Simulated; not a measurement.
# InKCs2As6, PBEsol: a self-consistent calculation at fixed positions

Program: an electronic-structure code (development build), plane waves with its own PAW datasets. The cell is a known structure type with other elements put in, at an estimated volume. It was generated, and needn't be a real material.

## Input

Lengths are in Å, energies in eV and positions fractional. Keys for the starting density, mixing and convergence are left out.

```yaml
crystal:
  lattice:
    - [0.0, 7.094542, 0.0]
    - [7.094542, 0.0, 0.0]
    - [3.547271, 3.547271, -5.027628]
  atoms:
    - { symbol: In, position: [0.0, 0.0, 0.0] }
    - { symbol: K, position: [0.5, 0.5, 0.0] }
    - { symbol: Cs, position: [0.75, 0.25, 0.5] }
    - { symbol: Cs, position: [0.25, 0.75, 0.5] }
    - { symbol: As, position: [0.261, 0.807, 0.0] }
    - { symbol: As, position: [0.807, 0.739, 0.0] }
    - { symbol: As, position: [0.739, 0.193, 0.0] }
    - { symbol: As, position: [0.193, 0.261, 0.0] }
    - { symbol: As, position: [0.214, 0.214, 0.572] }
    - { symbol: As, position: [0.786, 0.786, 0.428] }
kpoints:
  mp_grid: { grid: [3, 3, 4], shift: [0.5, 0.5, 0.5] }
magnetization:
  spin_polarized: false
scf:
  occupations: { method: fermi_dirac, width: 0.1082 }
  lower_state_search: "off"
hamiltonian:
  pseudopotentials: { kind: paw }
  xc: pbesol
basis:
  ecutwfc: 420
```

## Result

- Free energy: -47080.2109 eV per cell, -4708.0211 eV per atom (its zero depends on the PAW datasets)
- Energy extrapolated to zero smearing: -47080.0388 eV per cell
- Valence electrons: 130
- k-points at the start of the run: 18
- Spin: not polarised

Electrons near each atom are the smooth valence density's integral over a sphere (radii in Å: In 1.40, K 1.40, Cs 1.40, As 1.40). The spheres may overlap, only waves up to 11 Å⁻¹ are summed, and the values aren't ionic charges.

| Atom | Electrons |
|---|---|
| In 1 | 12.99 |
| K 2 | 8.12 |
| Cs 3 | 6.73 |
| Cs 4 | 6.73 |
| As 5 | 14.03 |
| As 6 | 14.03 |
| As 7 | 14.03 |
| As 8 | 14.03 |
| As 9 | 14.19 |
| As 10 | 14.19 |

Long-wave Fourier components of the smooth valence density, as its integral over the cell times exp(-iG·r), in electrons:

| h k l | d, Å | Re | Im |
|---|---|---|---|
| 0 1 0 | 5.797 | 16.9 | 0.00 |
| 0 1 1 | 5.797 | 16.9 | 0.00 |
| 1 0 0 | 5.797 | 16.9 | 0.00 |
| 1 0 1 | 5.797 | 16.9 | 0.00 |
| 0 0 1 | 5.028 | 33.6 | 0.00 |
| 1 1 1 | 5.017 | 29.8 | 0.00 |
| 1 -1 0 | 5.017 | 29.8 | 0.00 |
| 1 1 0 | 3.551 | 1.23 | 0.00 |
| 1 1 2 | 3.551 | 1.22 | 0.00 |
| 1 -1 1 | 3.551 | 1.23 | 0.00 |
| 1 -1 -1 | 3.551 | 1.23 | 0.00 |
| 0 2 1 | 3.547 | 5.70 | 0.00 |
| 2 0 1 | 3.547 | 5.70 | 0.00 |
| 0 1 2 | 3.031 | -4.53 | 0.00 |

This state isn't known to be the ground state.
